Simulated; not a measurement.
# Te4OsIn2, PBE: a self-consistent calculation at fixed positions

Program: an electronic-structure code (development build), plane waves with its own PAW datasets. The cell is a known structure type with other elements put in, at an estimated volume. It was generated, and needn't be a real material.

## Input

Lengths are in Å, energies in eV and positions fractional. Keys for the starting density, mixing and convergence are left out.

```yaml
crystal:
  lattice:
    - [0.0, 6.068449, 0.0]
    - [6.068449, 0.0, 0.0]
    - [3.034224, 3.034224, -6.163347]
  atoms:
    - { symbol: Te, position: [0.375, 0.375, 0.75] }
    - { symbol: Te, position: [0.625, 0.125, 0.25] }
    - { symbol: Te, position: [0.875, 0.875, 0.75] }
    - { symbol: Te, position: [0.125, 0.625, 0.25] }
    - { symbol: Os, position: [0.0, 0.0, 0.0] }
    - { symbol: In, position: [0.75, 0.25, 0.5] }
    - { symbol: In, position: [0.5, 0.5, 0.0] }
kpoints:
  mp_grid: { grid: [4, 4, 3], shift: [0.0, 0.0, 0.0] }
magnetization:
  spin_polarized: false
scf:
  occupations: { method: fermi_dirac, width: 0.0624 }
  lower_state_search: "off"
hamiltonian:
  pseudopotentials: { kind: paw }
  xc: pbe
basis:
  ecutwfc: 420
```

## Result

- Free energy: -50497.5078 eV per cell, -7213.9297 eV per atom (its zero depends on the PAW datasets)
- Energy extrapolated to zero smearing: -50497.4654 eV per cell
- Valence electrons: 106
- k-points at the start of the run: 26
- Spin: not polarised

Electrons near each atom are the smooth valence density's integral over a sphere (radii in Å: Te 1.40, Os 1.40, In 1.40). The spheres may overlap, only waves up to 11 Å⁻¹ are summed, and the values aren't ionic charges.

| Atom | Electrons |
|---|---|
| Te 1 | 14.24 |
| Te 2 | 14.24 |
| Te 3 | 14.24 |
| Te 4 | 14.24 |
| Os 5 | 14.71 |
| In 6 | 11.73 |
| In 7 | 11.72 |

Long-wave Fourier components of the smooth valence density, as its integral over the cell times exp(-iG·r), in electrons:

| h k l | d, Å | Re | Im |
|---|---|---|---|
| 0 0 1 | 6.163 | 13.9 | 0.00 |
| 0 1 1 | 5.444 | 2.68 | 10.6 |
| 1 0 1 | 5.444 | 2.68 | -10.6 |
| 0 1 0 | 5.444 | 2.68 | -10.6 |
| 1 0 0 | 5.444 | 2.68 | 10.6 |
| 1 -1 0 | 4.291 | 11.8 | 0.00 |
| 1 1 1 | 4.291 | 11.8 | 0.00 |
| 1 1 2 | 3.522 | 27.6 | -42.6 |
| 1 -1 1 | 3.522 | 27.6 | 42.6 |
| 1 -1 -1 | 3.522 | 27.6 | -42.6 |
| 1 1 0 | 3.522 | 27.6 | 42.6 |
| 0 1 2 | 3.402 | 1.87 | -8.23 |
| 1 0 2 | 3.402 | 1.86 | 8.23 |
| 0 1 -1 | 3.402 | 1.86 | 8.23 |

This state isn't known to be the ground state.
